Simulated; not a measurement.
# Pt2Ce2, r2SCAN: a self-consistent calculation at fixed positions

Program: an electronic-structure code (development build), plane waves with its own PAW datasets. The cell matches entry 1539783 of the Crystallography Open Database, at 0.976 times its volume per atom.

## Input

Lengths are in Å, energies in eV and positions fractional. Keys for the starting density, mixing and convergence are left out.

```yaml
crystal:
  lattice:
    - [3.853072, 0.0, 0.0]
    - [1.926536, -5.379321, 0.0]
    - [0.0, 0.0, -4.480039]
  atoms:
    - { symbol: Pt, position: [0.414, 0.172, 0.75] }
    - { symbol: Pt, position: [0.586, 0.828, 0.25] }
    - { symbol: Ce, position: [0.1362, 0.7276, 0.75] }
    - { symbol: Ce, position: [0.8638, 0.2724, 0.25] }
kpoints:
  mp_grid: { grid: [5, 4, 4], shift: [0.5, 0.0, 0.0] }
magnetization:
  spin_polarized: false
scf:
  occupations: { method: fermi_dirac, width: 0.1137 }
  lower_state_search: standard
hamiltonian:
  pseudopotentials: { kind: paw }
  xc: r2scan
basis:
  ecutwfc: 500
```

## Result

- Free energy: -38257.6631 eV per cell, -9564.4158 eV per atom (its zero depends on the PAW datasets)
- Energy extrapolated to zero smearing: -38257.4473 eV per cell
- Valence electrons: 60
- k-points at the start of the run: 33
- Spin: not polarised

Electrons near each atom are the smooth valence density's integral over a sphere (radii in Å: Pt 1.40, Ce 1.40). The spheres may overlap, only waves up to 11 Å⁻¹ are summed, and the values aren't ionic charges.

| Atom | Electrons |
|---|---|
| Pt 1 | 17.12 |
| Pt 2 | 17.12 |
| Ce 3 | 9.36 |
| Ce 4 | 9.36 |

Long-wave Fourier components of the smooth valence density, as its integral over the cell times exp(-iG·r), in electrons:

| h k l | d, Å | Re | Im |
|---|---|---|---|
| 0 1 0 | 5.379 | 12.0 | 0.00 |
| 1 0 0 | 3.627 | -13.9 | 0.00 |
| 1 1 0 | 3.627 | -13.9 | 0.00 |
| 0 1 1 | 3.442 | 10.6 | 0.00 |
| 0 1 -1 | 3.442 | -10.6 | 0.00 |
| 1 0 1 | 2.819 | 16.7 | 0.00 |
| 1 0 -1 | 2.819 | -16.7 | 0.00 |
| 1 1 1 | 2.819 | -16.7 | 0.00 |
| 1 1 -1 | 2.819 | 16.7 | 0.00 |
| 0 2 0 | 2.690 | -18.1 | 0.00 |
| 1 2 0 | 2.625 | -4.80 | 0.00 |
| 1 -1 0 | 2.625 | -4.80 | 0.00 |
| 0 2 1 | 2.306 | 14.5 | 0.00 |
| 0 2 -1 | 2.306 | -14.5 | 0.00 |

This state isn't known to be the ground state.
